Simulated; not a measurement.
# Sn2Li4Pd2, PBEsol: a self-consistent calculation at fixed positions

Program: an electronic-structure code (development build), plane waves with its own PAW datasets. The cell is a known structure type with other elements put in, at an estimated volume. It was generated, and needn't be a real material.

## Input

Lengths are in Å, energies in eV and positions fractional. Keys for the starting density, mixing and convergence are left out.

```yaml
crystal:
  lattice:
    - [3.12813679, 3.12813679, 6.25627358]
    - [-3.12813679, 3.12813679, 0.0]
    - [3.12813679, 3.12813679, 0.0]
  atoms:
    - { symbol: Sn, position: [0.0, 0.0, 0.0] }
    - { symbol: Sn, position: [0.5, 0.5, 0.0] }
    - { symbol: Li, position: [0.25, 0.0, 0.25] }
    - { symbol: Li, position: [0.75, 0.5, 0.25] }
    - { symbol: Pd, position: [0.25, 0.5, 0.75], spin: 1.0 }
    - { symbol: Pd, position: [0.75, 0.0, 0.75], spin: 1.0 }
    - { symbol: Li, position: [0.0, 0.5, 0.5] }
    - { symbol: Li, position: [0.5, 0.0, 0.5] }
kpoints:
  mp_grid: { grid: [3, 4, 5], shift: [0.0, 0.0, 0.0] }
magnetization:
  spin_polarized: true
scf:
  occupations: { method: gaussian, width: 0.0831 }
hamiltonian:
  pseudopotentials: { kind: paw }
  xc: pbesol
basis:
  ecutwfc: 420
```

## Result

- Free energy: -26529.6049 eV per cell, -3316.2006 eV per atom (its zero depends on the PAW datasets)
- Energy extrapolated to zero smearing: -26529.5961 eV per cell
- Valence electrons: 76
- k-points at the start of the run: 24
- Spin: collinear, with every site's spin moment under 0.01 μB

Electrons near each atom are the smooth valence density's integral over a sphere (radii in Å: Sn 1.40, Li 1.40, Pd 1.40). The spheres may overlap, only waves up to 11 Å⁻¹ are summed, and the values aren't ionic charges.

| Atom | Electrons |
|---|---|
| Sn 1 | 12.42 |
| Sn 2 | 12.42 |
| Li 3 | 2.90 |
| Li 4 | 2.90 |
| Pd 5 | 17.38 |
| Pd 6 | 17.38 |
| Li 7 | 2.89 |
| Li 8 | 2.89 |

Long-wave Fourier components of the smooth valence density, as the integral over the cell of the density times exp(-iG·r), in electrons:

| h k l | d, Å | Re | Im |
|---|---|---|---|
| 0 0 1 | 3.612 | 14.7 | 22.4 |
| 1 1 0 | 3.612 | 14.7 | 22.3 |
| 1 -1 0 | 3.612 | 14.7 | 22.3 |
| 2 0 1 | 3.612 | 14.7 | -22.4 |
| 1 1 1 | 3.128 | -7.15 | -0.01 |
| 1 -1 1 | 3.128 | -7.15 | -0.01 |
| 2 0 0 | 3.128 | -7.15 | 0.00 |
| 0 2 0 | 2.212 | 35.0 | 0.00 |
| 1 1 -1 | 2.212 | 35.0 | 0.00 |
| 1 -1 -1 | 2.212 | 35.0 | 0.00 |
| 2 0 2 | 2.212 | 35.0 | 0.00 |
| 3 1 1 | 2.212 | 35.0 | 0.00 |
| 3 -1 1 | 2.212 | 35.0 | 0.00 |
| 0 2 1 | 1.886 | 6.69 | 10.5 |

This state isn't known to be the ground state.
